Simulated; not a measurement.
# Pd3Gd2Mg3, PBE: a self-consistent calculation at fixed positions

Program: an electronic-structure code (development build), plane waves with its own PAW datasets. The cell is a crystal's, with a point defect. It was generated, and needn't be a real material.

## Input

Lengths are in Å, energies in eV and positions fractional. Keys for the starting density, mixing and convergence are left out.

```yaml
crystal:
  lattice:
    - [7.485153, 0.03104, -0.017819]
    - [-3.715695, 6.535527, 0.010146]
    - [-0.009599, 0.000769, 4.04564]
  atoms:
    - { symbol: Pd, position: [0.309649, 0.649911, 0.526679] }
    - { symbol: Pd, position: [0.629718, 0.346939, 0.507003] }
    - { symbol: Gd, position: [0.416407, 0.005488, 0.015479] }
    - { symbol: Gd, position: [0.008704, 0.441702, 0.056401] }
    - { symbol: Pd, position: [0.984527, 0.005045, 0.959104] }
    - { symbol: Mg, position: [0.745419, 0.973784, 0.529257] }
    - { symbol: Mg, position: [0.248347, 0.249436, 0.514053] }
    - { symbol: Mg, position: [0.978529, 0.755205, 0.495267] }
kpoints:
  mp_grid: { grid: [3, 3, 5], shift: [0.0, 0.5, 0.0] }
magnetization:
  spin_polarized: false
scf:
  occupations: { method: fermi_dirac }
  lower_state_search: "off"
hamiltonian:
  pseudopotentials: { kind: paw }
  xc: pbe
basis:
  ecutwfc: 420
```

## Result

- Free energy: -45343.2587 eV per cell, -5667.9073 eV per atom (its zero depends on the PAW datasets)
- Energy extrapolated to zero smearing: -45342.3256 eV per cell
- Valence electrons: 120
- k-points at the start of the run: 23
- Spin: not polarised

Electrons near each atom are the smooth valence density's integral over a sphere (radii in Å: Pd 1.40, Gd 1.40, Mg 1.40). The spheres may overlap, only waves up to 11 Å⁻¹ are summed, and the values aren't ionic charges.

| Atom | Electrons |
|---|---|
| Pd 1 | 17.25 |
| Pd 2 | 17.20 |
| Gd 3 | 15.80 |
| Gd 4 | 15.84 |
| Pd 5 | 17.33 |
| Mg 6 | 9.02 |
| Mg 7 | 9.02 |
| Mg 8 | 8.99 |

Long-wave Fourier components of the smooth valence density, as its integral over the cell times exp(-iG·r), in electrons:

| h k l | d, Å | Re | Im |
|---|---|---|---|
| 0 1 0 | 6.551 | 7.63 | -5.37 |
| 1 0 0 | 6.522 | 9.93 | -9.20 |
| 1 -1 0 | 6.476 | -11.6 | -1.94 |
| 0 0 1 | 4.046 | -13.1 | 2.78 |
| 1 1 0 | 3.786 | 7.44 | 11.9 |
| 1 -2 0 | 3.759 | 32.5 | 4.56 |
| 2 -1 0 | 3.742 | 27.4 | 15.0 |
| 1 0 -1 | 3.444 | 19.6 | -2.44 |
| 0 1 1 | 3.443 | 19.1 | 0.17 |
| 0 1 -1 | 3.442 | 23.0 | -11.3 |
| 1 -1 -1 | 3.438 | -5.39 | -5.62 |
| 1 0 1 | 3.432 | 19.1 | -4.76 |
| 1 -1 1 | 3.425 | -9.80 | 9.32 |
| 0 2 0 | 3.275 | 16.2 | 8.49 |

This state isn't known to be the ground state.
